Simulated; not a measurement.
# N2Bi2Ca6, PBE: a self-consistent calculation at fixed positions

Program: an electronic-structure code (development build), plane waves with its own PAW datasets. The cell is a slab in vacuum. It was generated, and needn't be a real material.

## Input

Lengths are in Å, energies in eV and positions fractional. Keys for the starting density, mixing and convergence are left out.

```yaml
crystal:
  lattice:
    - [4.864167, 0.0, 0.0]
    - [0.102728, -7.008616, 0.0]
    - [0.0, 0.0, 15.939531]
  atoms:
    - { symbol: "N", position: [0.507797, 0.38263, 0.056356] }
    - { symbol: "N", position: [0.499761, 0.884228, 0.275925] }
    - { symbol: Bi, position: [0.010876, 0.875754, 0.058047] }
    - { symbol: Bi, position: [0.013901, 0.398831, 0.272136] }
    - { symbol: Ca, position: [0.501769, 0.615952, 0.163573] }
    - { symbol: Ca, position: [0.511416, 0.133585, 0.38349] }
    - { symbol: Ca, position: [0.999921, 0.390627, 0.057694] }
    - { symbol: Ca, position: [0.010787, 0.889092, 0.274117] }
    - { symbol: Ca, position: [0.50022, 0.133653, 0.163102] }
    - { symbol: Ca, position: [0.488621, 0.642343, 0.384664] }
kpoints:
  mp_grid: { grid: [4, 3, 1], shift: [0.5, 0.5, 0.0] }
magnetization:
  spin_polarized: false
scf:
  occupations: { method: fermi_dirac, width: 0.0516 }
  lower_state_search: "off"
hamiltonian:
  pseudopotentials: { kind: paw }
  xc: pbe
basis:
  ecutwfc: 420
```

## Result

- Free energy: -36466.4636 eV per cell, -3646.6464 eV per atom (its zero depends on the PAW datasets)
- Energy extrapolated to zero smearing: -36466.4307 eV per cell
- Valence electrons: 100
- k-points at the start of the run: 6
- Spin: not polarised

Electrons near each atom are the smooth valence density's integral over a sphere (radii in Å: N 1.02, Bi 1.40, Ca 1.40). The spheres may overlap, only waves up to 11 Å⁻¹ are summed, and the values aren't ionic charges.

| Atom | Electrons |
|---|---|
| N 1 | 4.58 |
| N 2 | 4.70 |
| Bi 3 | 12.85 |
| Bi 4 | 12.96 |
| Ca 5 | 8.54 |
| Ca 6 | 8.42 |
| Ca 7 | 8.48 |
| Ca 8 | 8.54 |
| Ca 9 | 8.51 |
| Ca 10 | 8.43 |

Long-wave Fourier components of the smooth valence density, as its integral over the cell times exp(-iG·r), in electrons:

| h k l | d, Å | Re | Im |
|---|---|---|---|
| 0 0 1 | 15.940 | 18.9 | -68.9 |
| 0 0 2 | 7.970 | -12.1 | -8.33 |
| 0 1 0 | 7.009 | -1.43 | 1.24 |
| 0 1 1 | 6.416 | -0.87 | 0.43 |
| 0 1 -1 | 6.416 | -2.40 | -1.43 |
| 0 0 3 | 5.313 | 15.5 | -13.3 |
| 0 1 2 | 5.263 | -1.39 | 1.46 |
| 0 1 -2 | 5.263 | 0.89 | -2.11 |
| 1 0 0 | 4.864 | -1.17 | -2.01 |
| 1 0 1 | 4.652 | 12.5 | 3.15 |
| 1 0 -1 | 4.652 | 15.7 | -3.60 |
| 0 1 3 | 4.234 | -0.15 | 2.02 |
| 0 1 -3 | 4.234 | 1.15 | 0.44 |
| 1 0 2 | 4.152 | 2.27 | -5.75 |

This state isn't known to be the ground state.
